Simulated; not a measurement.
# AgSe6Ca, r2SCAN: a self-consistent calculation at fixed positions

Program: an electronic-structure code (development build), plane waves with its own PAW datasets. The cell is a known structure type with other elements put in, at an estimated volume. It was generated, and needn't be a real material.

## Input

Lengths are in Å, energies in eV and positions fractional. Keys for the starting density, mixing and convergence are left out.

```yaml
crystal:
  lattice:
    - [6.583437, 0.0, 0.0]
    - [-3.291719, 5.701433, 0.0]
    - [-3.291719, 1.900478, 6.189775]
  atoms:
    - { symbol: Ag, position: [0.0, 0.0, 0.0] }
    - { symbol: Se, position: [0.245, 0.095, 0.79] }
    - { symbol: Se, position: [0.905, 0.36, 0.79] }
    - { symbol: Se, position: [0.64, 0.755, 0.79] }
    - { symbol: Se, position: [0.755, 0.905, 0.21] }
    - { symbol: Se, position: [0.095, 0.64, 0.21] }
    - { symbol: Se, position: [0.36, 0.245, 0.21] }
    - { symbol: Ca, position: [0.5, 0.5, 0.5] }
kpoints:
  mp_grid: { grid: [4, 4, 3], shift: [0.0, 0.0, 0.5] }
magnetization:
  spin_polarized: false
scf:
  occupations: { method: fermi_dirac }
  lower_state_search: "off"
hamiltonian:
  pseudopotentials: { kind: paw }
  xc: r2scan
basis:
  ecutwfc: 500
```

## Result

- Free energy: -42290.9808 eV per cell, -5286.3726 eV per atom (its zero depends on the PAW datasets)
- Energy extrapolated to zero smearing: -42290.7889 eV per cell
- Valence electrons: 125
- k-points at the start of the run: 26
- Spin: not polarised

Electrons near each atom are the smooth valence density's integral over a sphere (radii in Å: Ag 1.40, Se 1.40, Ca 1.40). The spheres may overlap, only waves up to 11 Å⁻¹ are summed, and the values aren't ionic charges.

| Atom | Electrons |
|---|---|
| Ag 1 | 18.71 |
| Se 2 | 14.87 |
| Se 3 | 14.87 |
| Se 4 | 14.87 |
| Se 5 | 14.87 |
| Se 6 | 14.87 |
| Se 7 | 14.87 |
| Ca 8 | 8.50 |

Long-wave Fourier components of the smooth valence density, as its integral over the cell times exp(-iG·r), in electrons:

| h k l | d, Å | Re | Im |
|---|---|---|---|
| 0 0 1 | 6.190 | 30.2 | 0.00 |
| 1 0 0 | 5.450 | 14.7 | 0.00 |
| 1 -1 -1 | 5.450 | 14.7 | 0.00 |
| 0 1 0 | 5.450 | 14.7 | 0.00 |
| 0 1 1 | 4.859 | 33.5 | 0.00 |
| 1 0 -1 | 4.859 | 33.5 | 0.00 |
| 1 -1 0 | 4.859 | 33.5 | 0.00 |
| 1 0 1 | 3.600 | 13.8 | 0.00 |
| 1 -1 -2 | 3.600 | 13.8 | 0.00 |
| 0 1 -1 | 3.600 | 13.8 | 0.00 |
| 2 -1 -1 | 3.292 | -13.2 | 0.00 |
| 1 -2 -1 | 3.292 | -13.2 | 0.00 |
| 1 1 0 | 3.292 | -13.2 | 0.00 |
| 0 1 2 | 3.112 | 6.29 | 0.00 |

This state isn't known to be the ground state.
